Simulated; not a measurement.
# TaSe2Pb, PBE0: a self-consistent calculation at fixed positions

Program: an electronic-structure code (development build), plane waves with its own PAW datasets. The cell matches entry 1537921 of the Crystallography Open Database, at 1.002 times its volume per atom.

## Input

Lengths are in Å, energies in eV and positions fractional. Keys for the starting density, mixing and convergence are left out.

```yaml
crystal:
  lattice:
    - [3.442351, 0.0, 0.0]
    - [-1.721176, 2.981166, 0.0]
    - [0.0, 0.0, 9.356391]
  atoms:
    - { symbol: Ta, position: [0.3333, 0.6667, 0.5] }
    - { symbol: Se, position: [0.0, 0.0, 0.31] }
    - { symbol: Se, position: [0.0, 0.0, 0.69] }
    - { symbol: Pb, position: [0.0, 0.0, 0.0] }
kpoints:
  mp_grid: { grid: [4, 4, 1], shift: [0, 0, 0] }
magnetization:
  spin_polarized: false
scf:
  occupations: { method: fermi_dirac, width: 0.0123 }
hamiltonian:
  pseudopotentials: { kind: paw }
  xc: pbe0
basis:
  ecutwfc: 420
```

## Result

The hybrid ran on the mesh above. Its free energy and density were then corrected to a 6×6×2 mesh, by adding the change that a PBE run showed between the two meshes.

- Free energy: -32781.0593 eV per cell, -8195.2648 eV per atom (its zero depends on the PAW datasets)
- Valence electrons: 59
- k-points at the start of the run: 7
- Spin: not polarised

Electrons near each atom are the smooth valence density's integral over a sphere (radii in Å: Ta 1.40, Se 1.40, Pb 1.40). The spheres may overlap, only waves up to 11 Å⁻¹ are summed, and the values aren't ionic charges.

| Atom | Electrons |
|---|---|
| Ta 1 | 11.06 |
| Se 2 | 15.15 |
| Se 3 | 15.15 |
| Pb 4 | 11.95 |

Long-wave Fourier components of the smooth valence density, as its integral over the cell times exp(-iG·r), in electrons:

| h k l | d, Å | Re | Im |
|---|---|---|---|
| 0 0 1 | 9.356 | -10.3 | 0.00 |
| 0 0 2 | 4.678 | 0.32 | 0.00 |
| 0 0 3 | 3.119 | 21.4 | 0.00 |
| 0 1 0 | 2.981 | 25.8 | 5.55 |
| 1 0 0 | 2.981 | 25.8 | -5.55 |
| 1 -1 0 | 2.981 | 25.8 | 5.55 |
| 0 1 1 | 2.841 | 2.32 | -5.19 |
| 0 1 -1 | 2.841 | 2.32 | -5.19 |
| 1 0 1 | 2.841 | 2.32 | 5.19 |
| 1 0 -1 | 2.841 | 2.32 | 5.19 |
| 1 -1 1 | 2.841 | 2.32 | -5.19 |
| 1 -1 -1 | 2.841 | 2.32 | -5.19 |
| 0 1 2 | 2.514 | -10.4 | 4.36 |
| 0 1 -2 | 2.514 | -10.4 | 4.36 |

This state isn't known to be the ground state.
